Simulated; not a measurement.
# Zn5Eu, PBE: a self-consistent calculation at fixed positions

Program: an electronic-structure code (development build), plane waves with its own PAW datasets. The cell is strained, with displaced atoms. It was generated, and needn't be a real material.

## Input

Lengths are in Å, energies in eV and positions fractional. Keys for the starting density, mixing and convergence are left out.

```yaml
crystal:
  lattice:
    - [2.71549, 4.754852, -0.037302]
    - [-2.705694, 4.749196, -0.015121]
    - [-0.017608, -0.024026, 4.265959]
  atoms:
    - { symbol: Zn, position: [0.315609, 0.325682, 0.972269] }
    - { symbol: Zn, position: [0.661959, 0.728257, 0.991027] }
    - { symbol: Eu, position: [0.971112, 0.019945, 0.957457] }
    - { symbol: Zn, position: [0.514906, 0.512204, 0.503757] }
    - { symbol: Zn, position: [0.5032, 0.012675, 0.523098] }
    - { symbol: Zn, position: [0.032967, 0.51301, 0.482857] }
kpoints:
  mp_grid: { grid: [4, 4, 4], shift: [0.5, 0.5, 0.5] }
magnetization:
  spin_polarized: true
scf:
  occupations: { method: cold, width: 0.2299 }
hamiltonian:
  pseudopotentials: { kind: paw }
  xc: pbe
basis:
  ecutwfc: 420
```

## Result

- Free energy: -25362.6546 eV per cell, -4227.1091 eV per atom (its zero depends on the PAW datasets)
- Energy extrapolated to zero smearing: -25362.7042 eV per cell
- Valence electrons: 77
- k-points at the start of the run: 32
- Spin: collinear
- Total spin moment of the cell: about 6.8 μB

Electrons near each atom are the smooth valence density's integral over a sphere (radii in Å: Zn 1.40, Eu 1.40). The spheres may overlap, only waves up to 11 Å⁻¹ are summed, and the values aren't ionic charges. The spin moments are the program's own, from other spheres that don't overlap.

| Atom | Electrons | Spin moment, μB |
|---|---|---|
| Zn 1 | 11.41 | 0.00 |
| Zn 2 | 11.35 | 0.00 |
| Eu 3 | 14.81 | 6.64 |
| Zn 4 | 11.23 | -0.01 |
| Zn 5 | 11.46 | -0.01 |
| Zn 6 | 11.35 | 0.00 |

Long-wave Fourier components of the smooth valence density, as its integral over the cell times exp(-iG·r), in electrons:

| h k l | d, Å | Re | Im |
|---|---|---|---|
| 1 1 0 | 4.752 | -11.1 | 4.38 |
| 1 0 0 | 4.713 | -6.99 | 0.77 |
| 0 1 0 | 4.705 | -3.27 | 0.21 |
| 0 0 1 | 4.266 | 2.05 | 6.16 |
| 1 1 -1 | 3.192 | 6.82 | -1.35 |
| 1 0 -1 | 3.183 | 10.2 | 2.74 |
| 0 1 1 | 3.163 | 14.6 | 2.98 |
| 0 1 -1 | 3.158 | 11.9 | -4.79 |
| 1 1 1 | 3.157 | 5.06 | 1.02 |
| 1 0 1 | 3.143 | 10.6 | 1.48 |
| 2 1 0 | 2.737 | 17.0 | 6.60 |
| 1 2 0 | 2.733 | 14.3 | -3.87 |
| 1 -1 0 | 2.711 | 15.6 | 6.77 |
| 2 2 0 | 2.376 | 27.5 | -6.98 |

This state isn't known to be the ground state.
